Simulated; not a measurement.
# Ge4Pt4Se4, r2SCAN: a self-consistent calculation at fixed positions

Program: an electronic-structure code (development build), plane waves with its own PAW datasets. The cell is strained, with displaced atoms. It was generated, and needn't be a real material.

## Input

Lengths are in Å, energies in eV and positions fractional. Keys for the starting density, mixing and convergence are left out.

```yaml
crystal:
  lattice:
    - [6.150071, -0.006196, -0.007434]
    - [-0.006255, 6.33048, 0.066645]
    - [-0.007406, 0.065767, 5.928628]
  atoms:
    - { symbol: Ge, position: [0.353825, 0.195851, 0.57972] }
    - { symbol: Ge, position: [0.575202, 0.854863, 0.163562] }
    - { symbol: Ge, position: [0.144944, 0.191566, 0.058387] }
    - { symbol: Ge, position: [0.902728, 0.902538, 0.627527] }
    - { symbol: Pt, position: [0.984762, 0.782785, 0.985084] }
    - { symbol: Pt, position: [0.96478, 0.302754, 0.485728] }
    - { symbol: Pt, position: [0.476338, 0.714934, 0.529102] }
    - { symbol: Pt, position: [0.479423, 0.292918, 0.017247] }
    - { symbol: Se, position: [0.604777, 0.382521, 0.347648] }
    - { symbol: Se, position: [0.416295, 0.654892, 0.917774] }
    - { symbol: Se, position: [0.865536, 0.28348, 0.87628] }
    - { symbol: Se, position: [0.149129, 0.631543, 0.336022] }
kpoints:
  mp_grid: { grid: [3, 3, 3], shift: [0.5, 0.5, 0.0] }
magnetization:
  spin_polarized: false
scf:
  occupations: { method: gaussian, width: 0.0147 }
  lower_state_search: "off"
hamiltonian:
  pseudopotentials: { kind: paw }
  xc: r2scan
basis:
  ecutwfc: 500
```

## Result

- Free energy: -89269.5955 eV per cell, -7439.1330 eV per atom (its zero depends on the PAW datasets)
- Energy extrapolated to zero smearing: -89269.5952 eV per cell
- Valence electrons: 192
- k-points at the start of the run: 14
- Spin: not polarised

Electrons near each atom are the smooth valence density's integral over a sphere (radii in Å: Ge 1.40, Pt 1.40, Se 1.40). The spheres may overlap, only waves up to 11 Å⁻¹ are summed, and the values aren't ionic charges.

| Atom | Electrons |
|---|---|
| Ge 1 | 12.84 |
| Ge 2 | 13.15 |
| Ge 3 | 13.54 |
| Ge 4 | 12.89 |
| Pt 5 | 17.03 |
| Pt 6 | 17.19 |
| Pt 7 | 17.23 |
| Pt 8 | 17.57 |
| Se 9 | 15.67 |
| Se 10 | 15.53 |
| Se 11 | 15.52 |
| Se 12 | 15.28 |

Long-wave Fourier components of the smooth valence density, as the integral over the cell of the density times exp(-iG·r), in electrons:

| h k l | d, Å | Re | Im |
|---|---|---|---|
| 0 1 0 | 6.329 | -14.4 | -6.87 |
| 1 0 0 | 6.150 | -6.57 | -5.58 |
| 0 0 1 | 5.928 | 5.61 | -5.80 |
| 1 -1 0 | 4.415 | 8.62 | 12.7 |
| 1 1 0 | 4.407 | 18.8 | -1.84 |
| 0 1 1 | 4.374 | 8.68 | 11.4 |
| 0 1 -1 | 4.281 | 3.48 | -11.4 |
| 1 0 -1 | 4.273 | 4.24 | -12.5 |
| 1 0 1 | 4.263 | -5.58 | 9.15 |
| 1 -1 -1 | 3.570 | 14.2 | -20.0 |
| 1 1 1 | 3.559 | 8.38 | 17.3 |
| 1 1 -1 | 3.514 | -2.92 | 2.68 |
| 1 -1 1 | 3.513 | 2.76 | 1.12 |
| 0 2 0 | 3.165 | -67.9 | 12.7 |

This state isn't known to be the ground state.
